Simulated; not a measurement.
# LaFe2O6, r2SCAN +U: a self-consistent calculation at fixed positions

Program: an electronic-structure code (development build), plane waves with its own PAW datasets. The cell is a crystal's, with a point defect. It was generated, and needn't be a real material.

## Input

Lengths are in Å, energies in eV and positions fractional. Keys for the starting density, mixing and convergence are left out.

```yaml
crystal:
  lattice:
    - [2.801434, 1.611821, 4.5383]
    - [-2.84671, 1.599917, 4.570479]
    - [-0.032947, -3.249715, 4.567919]
  atoms:
    - { symbol: La, position: [0.232693, 0.22163, 0.29551], spin: 0.0 }
    - { symbol: Fe, position: [0.042342, 0.980886, 1.7e-05], spin: 4.0 }
    - { symbol: Fe, position: [0.505017, 0.500633, 0.477605], spin: -4.0 }
    - { symbol: O, position: [0.245127, 0.223885, 0.740098], spin: 0.0 }
    - { symbol: O, position: [0.741506, 0.280643, 0.217474], spin: 0.0 }
    - { symbol: O, position: [0.147938, 0.701469, 0.344586], spin: 0.0 }
    - { symbol: O, position: [0.622594, 0.824036, 0.277226], spin: 0.0 }
    - { symbol: O, position: [0.237454, 0.678759, 0.812498], spin: 0.0 }
    - { symbol: O, position: [0.806978, 0.234863, 0.672821], spin: 0.0 }
kpoints:
  mp_grid: { grid: [4, 4, 4], shift: [0.5, 0.5, 0.0] }
magnetization:
  spin_polarized: true
scf:
  occupations: { method: fermi_dirac }
hamiltonian:
  pseudopotentials: { kind: paw }
  xc: r2scan
  hubbard:
    projectors: all-electron-ortho-atomic
    sites: [{ species: Fe, l: d, u_eff: 1.4 }]
basis:
  ecutwfc: 500
```

## Result

- Free energy: -18645.1638 eV per cell, -2071.6849 eV per atom (its zero depends on the PAW datasets)
- Energy extrapolated to zero smearing: -18645.0944 eV per cell
- Valence electrons: 79
- k-points at the start of the run: 32
- Spin: collinear
- Total spin moment of the cell: about -8.8 μB

Electrons near each atom are the smooth valence density's integral over a sphere (radii in Å: La 1.40, Fe 1.40, O 0.95). The spheres may overlap, only waves up to 11 Å⁻¹ are summed, and the values aren't ionic charges. The spin moments are the program's own, from other spheres that don't overlap.

| Atom | Electrons | Spin moment, μB |
|---|---|---|
| La 1 | 8.22 | -0.01 |
| Fe 2 | 15.86 | -3.33 |
| Fe 3 | 15.95 | -3.21 |
| O 4 | 5.65 | -0.19 |
| O 5 | 5.56 | -0.31 |
| O 6 | 5.58 | -0.01 |
| O 7 | 5.65 | -0.17 |
| O 8 | 5.54 | -0.20 |
| O 9 | 5.57 | -0.36 |

Long-wave Fourier components of the smooth valence density, as its integral over the cell times exp(-iG·r), in electrons:

| h k l | d, Å | Re | Im |
|---|---|---|---|
| 0 1 0 | 4.601 | -0.08 | -5.98 |
| 1 0 0 | 4.587 | 1.80 | -10.5 |
| 0 0 1 | 4.584 | -5.38 | -8.12 |
| 1 1 1 | 4.559 | 0.73 | 3.56 |
| 0 1 1 | 4.002 | 27.2 | 3.00 |
| 1 0 1 | 3.955 | 27.7 | 1.41 |
| 1 1 0 | 3.949 | 26.9 | -1.98 |
| 1 -1 0 | 2.824 | 13.7 | -0.10 |
| 1 0 -1 | 2.813 | 13.8 | -7.28 |
| 1 2 1 | 2.808 | 16.5 | 3.05 |
| 0 1 -1 | 2.803 | 16.2 | 1.93 |
| 1 1 2 | 2.803 | 17.1 | -0.43 |
| 2 1 1 | 2.786 | 19.2 | -9.53 |
| 0 2 1 | 2.413 | 9.23 | 3.05 |

This state isn't known to be the ground state.
